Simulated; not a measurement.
# K2Sn2Sb2, a composed functional: a self-consistent calculation at fixed positions

Program: an electronic-structure code (development build), plane waves with its own PAW datasets. The cell is a known structure type with other elements put in, at an estimated volume, with no exact symmetry. It was generated, and needn't be a real material.

## Input

Lengths are in Å, energies in eV and positions fractional. Keys for the starting density, mixing and convergence are left out.

```yaml
crystal:
  lattice:
    - [2.08944434, 3.69373838, -0.02542796]
    - [-2.15332631, 3.7306204, -0.00813104]
    - [-0.05225189, -0.05853073, 12.89091856]
  atoms:
    - { symbol: K, position: [0.23161, 0.456765, 0.712289] }
    - { symbol: K, position: [0.647658, 0.678061, 0.210751] }
    - { symbol: Sn, position: [0.072626, 0.974815, 0.005095] }
    - { symbol: Sn, position: [0.023702, 0.991674, 0.503391] }
    - { symbol: Sb, position: [0.363743, 0.302556, 0.380945] }
    - { symbol: Sb, position: [0.659676, 0.706254, 0.893637] }
kpoints:
  mp_grid: { grid: [5, 5, 2], shift: [0.0, 0.0, 0.0] }
magnetization:
  spin_polarized: false
scf:
  occupations: { method: cold, width: 0.016 }
  lower_state_search: "off"
hamiltonian:
  pseudopotentials: { kind: paw }
  xc: { exchange: { rpbe: 0.39, slater: 0.61 }, correlation: lda }
basis:
  ecutwfc: 420
```

## Result

- Free energy: -27808.3271 eV per cell, -4634.7212 eV per atom (its zero depends on the PAW datasets)
- Energy extrapolated to zero smearing: -27808.3271 eV per cell
- Valence electrons: 76
- k-points at the start of the run: 26
- Spin: not polarised

Electrons near each atom are the smooth valence density's integral over a sphere (radii in Å: K 1.40, Sn 1.40, Sb 1.40). The spheres may overlap, only waves up to 11 Å⁻¹ are summed, and the values aren't ionic charges.

| Atom | Electrons |
|---|---|
| K 1 | 7.87 |
| K 2 | 7.88 |
| Sn 3 | 12.33 |
| Sn 4 | 12.24 |
| Sb 5 | 13.20 |
| Sb 6 | 13.28 |

Long-wave Fourier components of the smooth valence density, as its integral over the cell times exp(-iG·r), in electrons:

| h k l | d, Å | Re | Im |
|---|---|---|---|
| 0 0 1 | 12.890 | 0.82 | -1.02 |
| 0 0 2 | 6.445 | 14.9 | 17.6 |
| 0 0 3 | 4.297 | 2.09 | 0.95 |
| 1 1 0 | 3.712 | 1.62 | -2.30 |
| 0 1 0 | 3.711 | 4.58 | 5.94 |
| 1 0 0 | 3.656 | 2.81 | -5.80 |
| 1 1 -1 | 3.575 | -2.55 | -16.5 |
| 0 1 1 | 3.569 | -5.23 | 14.8 |
| 0 1 -1 | 3.564 | 6.91 | 19.9 |
| 1 1 1 | 3.558 | -1.61 | -17.2 |
| 1 0 -1 | 3.528 | -0.60 | 7.07 |
| 1 0 1 | 3.506 | -1.85 | 17.1 |
| 1 1 -2 | 3.229 | 20.6 | 5.18 |
| 0 0 4 | 3.223 | 5.43 | 12.4 |

This state isn't known to be the ground state.
